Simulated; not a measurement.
# TiS2Li, LDA +U with spin-orbit coupling: a self-consistent calculation at fixed positions

Program: an electronic-structure code (development build), plane waves with its own PAW datasets. The cell is strained, with displaced atoms. It was generated, and needn't be a real material.

## Input

Lengths are in Å, energies in eV and positions fractional. Keys for the starting density, mixing and convergence are left out.

```yaml
crystal:
  lattice:
    - [3.484865, 0.111221, -0.043503]
    - [-1.646112, 2.965173, 0.040769]
    - [-0.072749, 0.036722, 5.653707]
  atoms:
    - { symbol: Ti, position: [0.014829, 0.047855, 0.972053], spin: 1, spin_axis: [-0.01287, 0.00649, 0.9999] }
    - { symbol: S, position: [0.342866, 0.690979, 0.279319] }
    - { symbol: S, position: [0.652333, 0.322207, 0.738289] }
    - { symbol: Li, position: [0.948397, 0.951392, 0.551918] }
kpoints:
  mp_grid: { grid: [6, 6, 3], shift: [0.0, 0.5, 0.0] }
magnetization:
  noncollinear: true
  spin_orbit: true
scf:
  occupations: { method: cold, width: 0.1489 }
hamiltonian:
  pseudopotentials: { kind: paw_fr }
  xc: lda
  hubbard:
    projectors: all-electron-ortho-atomic
    sites: [{ species: Ti, l: d, u_eff: 5.74 }]
basis:
  ecutwfc: 420
```

## Result

- Free energy: -4391.5320 eV per cell, -1097.8830 eV per atom (its zero depends on the PAW datasets)
- Energy extrapolated to zero smearing: -4391.5320 eV per cell
- Valence electrons: 27
- k-points at the start of the run: 108
- Spin: spinor wavefunctions
- Total spin moment of the cell: about (-0.7, -0.7, 0.0) μB

Electrons near each atom are the smooth valence density's integral over a sphere (radii in Å: Ti 1.40, S 1.32, Li 1.40). The spheres may overlap, only waves up to 11 Å⁻¹ are summed, and the values aren't ionic charges. The spin moments are the program's own, under a smooth weight round each atom that overlaps its neighbours', so an atom can show some of a neighbour's spin and they needn't add up to the total.

| Atom | Electrons | Spin moment (x, y, z), μB |
|---|---|---|
| Ti 1 | 10.94 | -0.62, -0.57, 0.03 |
| S 2 | 5.35 | 0.03, 0.03, 0.00 |
| S 3 | 5.66 | -0.01, -0.01, 0.00 |
| Li 4 | 3.56 | -0.02, -0.02, 0.00 |

Eigenvalues of the Hubbard occupation matrices (spin and orbital together):

- Ti 1 3d: 0.05 0.08 0.09 0.10 0.12 0.21 0.26 0.28 0.36 0.97

Long-wave Fourier components of the smooth valence density, as its integral over the cell times exp(-iG·r), in electrons:

| h k l | d, Å | Re | Im |
|---|---|---|---|
| 0 0 1 | 5.652 | 6.27 | 2.54 |
| 1 0 0 | 3.100 | 6.03 | -0.07 |
| 0 1 0 | 3.016 | 6.58 | -1.53 |
| 1 -1 0 | 2.933 | 6.10 | 1.32 |
| 0 0 2 | 2.826 | 3.16 | 1.77 |
| 1 0 -1 | 2.737 | 9.02 | -2.60 |
| 1 0 1 | 2.700 | 1.50 | 0.67 |
| 0 1 1 | 2.676 | 8.83 | -1.19 |
| 0 1 -1 | 2.646 | 0.77 | -4.11 |
| 1 -1 -1 | 2.635 | 1.66 | -0.73 |
| 1 -1 1 | 2.574 | 7.82 | 2.91 |
| 1 0 -2 | 2.105 | 6.16 | -0.89 |
| 0 1 2 | 2.077 | 6.77 | -0.22 |
| 1 0 2 | 2.072 | 7.61 | 0.59 |

This state isn't known to be the ground state.
